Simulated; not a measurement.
# Tl4Zr2S6, PBEsol: a self-consistent calculation at fixed positions

Program: an electronic-structure code (development build), plane waves with its own PAW datasets. The cell is a slab in vacuum. It was generated, and needn't be a real material.

## Input

Lengths are in Å, energies in eV and positions fractional. Keys for the starting density, mixing and convergence are left out.

```yaml
crystal:
  lattice:
    - [3.681751, 0.0, 0.0]
    - [-0.016179, 10.347015, 0.0]
    - [0.0, 0.0, 23.71391135]
  atoms:
    - { symbol: Tl, position: [0.233403, 0.622887, 0.51830745] }
    - { symbol: Tl, position: [0.745179, 0.307337, 0.47753743] }
    - { symbol: Tl, position: [0.26084, 0.990935, 0.41553977] }
    - { symbol: Tl, position: [0.742722, 0.939803, 0.58266043] }
    - { symbol: Zr, position: [0.239576, 0.26497, 0.63757692] }
    - { symbol: Zr, position: [0.748275, 0.658838, 0.36448304] }
    - { symbol: S, position: [0.260954, 0.14605, 0.54492135] }
    - { symbol: S, position: [0.766746, 0.779247, 0.45614555] }
    - { symbol: S, position: [0.243452, 0.71631, 0.65272403] }
    - { symbol: S, position: [0.727732, 0.208075, 0.34727597] }
    - { symbol: S, position: [0.249837, 0.506039, 0.39593458] }
    - { symbol: S, position: [0.744922, 0.42447, 0.60340016] }
kpoints:
  mp_grid: { grid: [5, 2, 1], shift: [0.0, 0.0, 0.0] }
magnetization:
  spin_polarized: false
scf:
  occupations: { method: fermi_dirac }
hamiltonian:
  pseudopotentials: { kind: paw }
  xc: pbesol
basis:
  ecutwfc: 420
efield:
  axis: 3
  dipole_correction: true
  amplitude: -0.092
```

## Result

- Free energy: -58748.1164 eV per cell, -4895.6764 eV per atom (its zero depends on the PAW datasets)
- Energy extrapolated to zero smearing: -58747.8915 eV per cell
- Valence electrons: 112
- k-points at the start of the run: 6
- Spin: not polarised

Electrons near each atom are the smooth valence density's integral over a sphere (radii in Å: Tl 1.40, Zr 1.40, S 1.32). The spheres may overlap, only waves up to 11 Å⁻¹ are summed, and the values aren't ionic charges.

| Atom | Electrons |
|---|---|
| Tl 1 | 11.18 |
| Tl 2 | 11.16 |
| Tl 3 | 11.15 |
| Tl 4 | 11.16 |
| Zr 5 | 9.88 |
| Zr 6 | 9.93 |
| S 7 | 5.24 |
| S 8 | 5.26 |
| S 9 | 4.85 |
| S 10 | 4.86 |
| S 11 | 5.23 |
| S 12 | 5.17 |

Long-wave Fourier components of the smooth valence density, as the integral over the cell of the density times exp(-iG·r), in electrons:

| h k l | d, Å | Re | Im |
|---|---|---|---|
| 0 0 1 | 23.714 | -90.8 | -0.30 |
| 0 0 2 | 11.857 | 41.8 | 0.72 |
| 0 1 0 | 10.347 | -2.50 | -0.66 |
| 0 1 1 | 9.484 | 7.06 | 1.71 |
| 0 1 -1 | 9.484 | -4.51 | -1.34 |
| 0 0 3 | 7.905 | 3.49 | -1.09 |
| 0 1 2 | 7.796 | -7.83 | -1.76 |
| 0 1 -2 | 7.796 | 9.34 | 3.13 |
| 0 1 3 | 6.281 | 6.05 | 1.42 |
| 0 1 -3 | 6.281 | -6.40 | -2.99 |
| 0 0 4 | 5.928 | -22.4 | 1.08 |
| 0 2 0 | 5.173 | -8.82 | -5.43 |
| 0 1 4 | 5.144 | -3.96 | -1.25 |
| 0 1 -4 | 5.144 | -6.00 | 0.28 |

This state isn't known to be the ground state.
